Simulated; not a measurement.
# Hg2Nd2, PBE: a self-consistent calculation at fixed positions

Program: an electronic-structure code (development build), plane waves with its own PAW datasets. The cell matches entry 1523853 of the Crystallography Open Database, at 0.989 times its volume per atom.

## Input

Lengths are in Å, energies in eV and positions fractional. Keys for the starting density, mixing and convergence are left out.

```yaml
crystal:
  lattice:
    - [3.76554098, 3.76554098, 0.0]
    - [3.76554098, -3.76554098, 0.0]
    - [0.0, 0.0, 3.76554098]
  atoms:
    - { symbol: Hg, position: [0.0, 0.0, 0.0], spin: 0.0 }
    - { symbol: Hg, position: [0.5, 0.5, 0.0], spin: 0.0 }
    - { symbol: Nd, position: [0.0, 0.5, 0.5], spin: 3.0 }
    - { symbol: Nd, position: [0.5, 0.0, 0.5], spin: 3.0 }
kpoints:
  mp_grid: { grid: [4, 4, 5], shift: [0.5, 0.5, 0.0] }
magnetization:
  spin_polarized: true
scf:
  occupations: { method: fermi_dirac }
hamiltonian:
  pseudopotentials: { kind: paw }
  xc: pbe
basis:
  ecutwfc: 420
```

## Result

- Free energy: -42290.9076 eV per cell, -10572.7269 eV per atom (its zero depends on the PAW datasets)
- Energy extrapolated to zero smearing: -42290.7147 eV per cell
- Valence electrons: 68
- k-points at the start of the run: 40 (the crystal's symmetry wasn't imposed)
- Spin: collinear
- Total spin moment of the cell: about 7.7 μB

Electrons near each atom are the smooth valence density's integral over a sphere (radii in Å: Hg 1.40, Nd 1.40). The spheres may overlap, only waves up to 11 Å⁻¹ are summed, and the values aren't ionic charges. The spin moments are the program's own, from other spheres that don't overlap.

| Atom | Electrons | Spin moment, μB |
|---|---|---|
| Hg 1 | 18.69 | 0.05 |
| Hg 2 | 18.69 | 0.05 |
| Nd 3 | 11.58 | 3.53 |
| Nd 4 | 11.58 | 3.53 |

Long-wave Fourier components of the smooth valence density, as its integral over the cell times exp(-iG·r), in electrons:

| h k l | d, Å | Re | Im |
|---|---|---|---|
| 0 0 1 | 3.765 | 12.6 | 0.00 |
| 1 1 0 | 3.765 | 12.6 | 0.00 |
| 1 -1 0 | 3.765 | 12.6 | 0.00 |
| 0 2 0 | 2.663 | 33.5 | 0.00 |
| 1 1 1 | 2.663 | 33.5 | 0.00 |
| 1 1 -1 | 2.663 | 33.5 | 0.00 |
| 1 -1 1 | 2.663 | 33.5 | 0.00 |
| 1 -1 -1 | 2.663 | 33.5 | 0.00 |
| 2 0 0 | 2.663 | 33.5 | 0.00 |
| 0 2 1 | 2.174 | 9.38 | 0.00 |
| 0 2 -1 | 2.174 | 9.38 | 0.00 |
| 2 0 1 | 2.174 | 9.38 | 0.00 |
| 2 0 -1 | 2.174 | 9.38 | 0.00 |
| 0 0 2 | 1.883 | 19.4 | 0.00 |

This state isn't known to be the ground state. An open f shell has many self-consistent states, and a run often ends in a higher one.
